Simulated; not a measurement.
# SbNiTb, PBE: a self-consistent calculation at fixed positions

Program: an electronic-structure code (development build), plane waves with its own PAW datasets. The cell matches entry 1537829 of the Crystallography Open Database, at 1.016 times its volume per atom.

## Input

Lengths are in Å, energies in eV and positions fractional. Keys for the starting density, mixing and convergence are left out.

```yaml
crystal:
  lattice:
    - [0.0, 3.180473, 3.180473]
    - [3.180473, 0.0, 3.180473]
    - [3.180473, 3.180473, 0.0]
  atoms:
    - { symbol: Sb, position: [0.0, 0.0, 0.0] }
    - { symbol: Ni, position: [0.25, 0.25, 0.25] }
    - { symbol: Tb, position: [0.5, 0.5, 0.5] }
kpoints:
  mp_grid: { grid: [5, 5, 5], shift: [0.0, 0.0, 0.0] }
magnetization:
  spin_polarized: false
scf:
  occupations: { method: fermi_dirac }
  lower_state_search: "off"
hamiltonian:
  pseudopotentials: { kind: paw }
  xc: pbe
basis:
  ecutwfc: 420
```

## Result

- Free energy: -22265.2150 eV per cell, -7421.7383 eV per atom (its zero depends on the PAW datasets)
- Energy extrapolated to zero smearing: -22264.7966 eV per cell
- Valence electrons: 52
- k-points at the start of the run: 10
- Spin: not polarised

Electrons near each atom are the smooth valence density's integral over a sphere (radii in Å: Sb 1.40, Ni 1.38, Tb 1.40). The spheres may overlap, only waves up to 11 Å⁻¹ are summed, and the values aren't ionic charges.

| Atom | Electrons |
|---|---|
| Sb 1 | 13.25 |
| Ni 2 | 17.73 |
| Tb 3 | 16.99 |

Long-wave Fourier components of the smooth valence density, as its integral over the cell times exp(-iG·r), in electrons:

| h k l | d, Å | Re | Im |
|---|---|---|---|
| 0 0 1 | 3.672 | -3.01 | -14.9 |
| 0 1 0 | 3.672 | -3.01 | -14.9 |
| 1 0 0 | 3.672 | -3.01 | -14.9 |
| 1 1 1 | 3.672 | -3.01 | 14.9 |
| 0 1 1 | 3.180 | 7.44 | 0.00 |
| 1 0 1 | 3.180 | 7.44 | 0.00 |
| 1 1 0 | 3.180 | 7.44 | 0.00 |
| 0 1 -1 | 2.249 | 27.0 | 0.00 |
| 1 0 -1 | 2.249 | 27.0 | 0.00 |
| 1 1 2 | 2.249 | 27.0 | 0.00 |
| 1 2 1 | 2.249 | 27.0 | 0.00 |
| 1 -1 0 | 2.249 | 27.0 | 0.00 |
| 2 1 1 | 2.249 | 27.0 | 0.00 |
| 0 1 2 | 1.918 | -1.74 | 10.0 |

This state isn't known to be the ground state.
